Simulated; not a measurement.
# Ba2Ir2In8, PBE: a self-consistent calculation at fixed positions

Program: an electronic-structure code (development build), plane waves with its own PAW datasets. The cell matches entry 4305632 of the Crystallography Open Database, at 1.001 times its volume per atom.

## Input

Lengths are in Å, energies in eV and positions fractional. Keys for the starting density, mixing and convergence are left out.

```yaml
crystal:
  lattice:
    - [8.646142, 0.0, 0.0]
    - [0.0, 4.397907, 0.0]
    - [0.0, 0.0, 7.910189]
  atoms:
    - { symbol: Ba, position: [0.25, 0.0, 0.60801] }
    - { symbol: Ba, position: [0.75, 0.0, 0.39199] }
    - { symbol: Ir, position: [0.25, 0.0, 0.18371] }
    - { symbol: Ir, position: [0.75, 0.0, 0.81629] }
    - { symbol: In, position: [0.06853, 0.5, 0.2991] }
    - { symbol: In, position: [0.43147, 0.5, 0.2991] }
    - { symbol: In, position: [0.56853, 0.5, 0.7009] }
    - { symbol: In, position: [0.93147, 0.5, 0.7009] }
    - { symbol: In, position: [0.25, 0.5, 0.94534] }
    - { symbol: In, position: [0.75, 0.5, 0.05466] }
    - { symbol: In, position: [0.0, 0.0, 0.0] }
    - { symbol: In, position: [0.5, 0.0, 0.0] }
kpoints:
  mp_grid: { grid: [2, 4, 3], shift: [0.5, 0.5, 0.5] }
magnetization:
  spin_polarized: false
scf:
  occupations: { method: fermi_dirac }
  lower_state_search: "off"
hamiltonian:
  pseudopotentials: { kind: paw }
  xc: pbe
basis:
  ecutwfc: 420
```

## Result

- Free energy: -80556.8527 eV per cell, -6713.0711 eV per atom (its zero depends on the PAW datasets)
- Energy extrapolated to zero smearing: -80556.8000 eV per cell
- Valence electrons: 158
- k-points at the start of the run: 4
- Spin: not polarised

Electrons near each atom are the smooth valence density's integral over a sphere (radii in Å: Ba 1.40, Ir 1.40, In 1.40). The spheres may overlap, only waves up to 11 Å⁻¹ are summed, and the values aren't ionic charges.

| Atom | Electrons |
|---|---|
| Ba 1 | 7.41 |
| Ba 2 | 7.41 |
| Ir 3 | 16.00 |
| Ir 4 | 16.00 |
| In 5 | 11.48 |
| In 6 | 11.48 |
| In 7 | 11.48 |
| In 8 | 11.48 |
| In 9 | 11.53 |
| In 10 | 11.53 |
| In 11 | 11.62 |
| In 12 | 11.62 |

Long-wave Fourier components of the smooth valence density, as its integral over the cell times exp(-iG·r), in electrons:

| h k l | d, Å | Re | Im |
|---|---|---|---|
| 0 0 1 | 7.910 | 31.3 | 0.00 |
| 1 0 1 | 5.836 | -28.0 | 0.00 |
| 1 0 -1 | 5.836 | 28.0 | 0.00 |
| 0 1 0 | 4.398 | -1.44 | 0.00 |
| 2 0 0 | 4.323 | -12.2 | 0.00 |
| 0 0 2 | 3.955 | -12.1 | 0.00 |
| 0 1 1 | 3.844 | 14.3 | 0.00 |
| 0 1 -1 | 3.844 | 14.3 | 0.00 |
| 2 0 1 | 3.793 | -8.39 | 0.00 |
| 2 0 -1 | 3.793 | -8.39 | 0.00 |
| 1 0 2 | 3.597 | -6.51 | 0.00 |
| 1 0 -2 | 3.597 | 6.51 | 0.00 |
| 1 1 1 | 3.512 | -7.81 | 0.00 |
| 1 1 -1 | 3.512 | 7.81 | 0.00 |

This state isn't known to be the ground state.
